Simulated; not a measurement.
# Zn8Ho4, r2SCAN: a self-consistent calculation at fixed positions

Program: an electronic-structure code (development build), plane waves with its own PAW datasets. The cell is a known structure type with other elements put in, at an estimated volume. It was generated, and needn't be a real material.

## Input

Lengths are in Å, energies in eV and positions fractional. Keys for the starting density, mixing and convergence are left out.

```yaml
crystal:
  lattice:
    - [5.380951, 0.0, 0.0]
    - [-2.690475, 4.660041, 0.0]
    - [0.0, 0.0, 8.793712]
  atoms:
    - { symbol: Zn, position: [0.0, 0.0, 0.0] }
    - { symbol: Zn, position: [0.0, 0.0, 0.5] }
    - { symbol: Ho, position: [0.3333, 0.6667, 0.063] }
    - { symbol: Ho, position: [0.6666, 0.3333, 0.563] }
    - { symbol: Ho, position: [0.3333, 0.6667, 0.437] }
    - { symbol: Ho, position: [0.6667, 0.3334, 0.937] }
    - { symbol: Zn, position: [0.833, 0.666, 0.25] }
    - { symbol: Zn, position: [0.167, 0.833, 0.75] }
    - { symbol: Zn, position: [0.334, 0.167, 0.25] }
    - { symbol: Zn, position: [0.167, 0.334, 0.75] }
    - { symbol: Zn, position: [0.833, 0.167, 0.25] }
    - { symbol: Zn, position: [0.666, 0.833, 0.75] }
kpoints:
  mp_grid: { grid: [4, 4, 2], shift: [0.0, 0.0, 0.5] }
magnetization:
  spin_polarized: false
scf:
  occupations: { method: fermi_dirac }
  lower_state_search: standard
hamiltonian:
  pseudopotentials: { kind: paw }
  xc: r2scan
basis:
  ecutwfc: 500
```

## Result

- Free energy: -71921.8663 eV per cell, -5993.4889 eV per atom (its zero depends on the PAW datasets)
- Energy extrapolated to zero smearing: -71921.1572 eV per cell
- Valence electrons: 180
- k-points at the start of the run: 10
- Spin: not polarised

Electrons near each atom are the smooth valence density's integral over a sphere (radii in Å: Zn 1.40, Ho 1.40). The spheres may overlap, only waves up to 11 Å⁻¹ are summed, and the values aren't ionic charges.

| Atom | Electrons |
|---|---|
| Zn 1 | 11.43 |
| Zn 2 | 11.43 |
| Ho 3 | 19.04 |
| Ho 4 | 19.04 |
| Ho 5 | 19.04 |
| Ho 6 | 19.04 |
| Zn 7 | 11.44 |
| Zn 8 | 11.45 |
| Zn 9 | 11.44 |
| Zn 10 | 11.44 |
| Zn 11 | 11.45 |
| Zn 12 | 11.44 |

Long-wave Fourier components of the smooth valence density, as the integral over the cell of the density times exp(-iG·r), in electrons:

| h k l | d, Å | Re | Im |
|---|---|---|---|
| 1 0 0 | 4.660 | -3.53 | -0.01 |
| 0 1 0 | 4.660 | -3.53 | 0.01 |
| 1 -1 0 | 4.660 | -3.53 | -0.01 |
| 0 0 2 | 4.397 | 6.66 | 0.00 |
| 1 0 1 | 4.118 | -4.54 | 0.00 |
| 1 0 -1 | 4.118 | 4.56 | 0.01 |
| 0 1 1 | 4.118 | 4.54 | 0.00 |
| 0 1 -1 | 4.118 | -4.56 | 0.01 |
| 1 -1 1 | 4.118 | 4.55 | 0.01 |
| 1 -1 -1 | 4.118 | -4.55 | -0.01 |
| 1 0 2 | 3.198 | -10.8 | 0.00 |
| 1 0 -2 | 3.198 | -10.8 | -0.01 |
| 0 1 2 | 3.198 | -10.8 | 0.00 |
| 0 1 -2 | 3.198 | -10.8 | 0.01 |

This state isn't known to be the ground state. Spin polarisation was switched off, and a magnetic state may lie much lower.
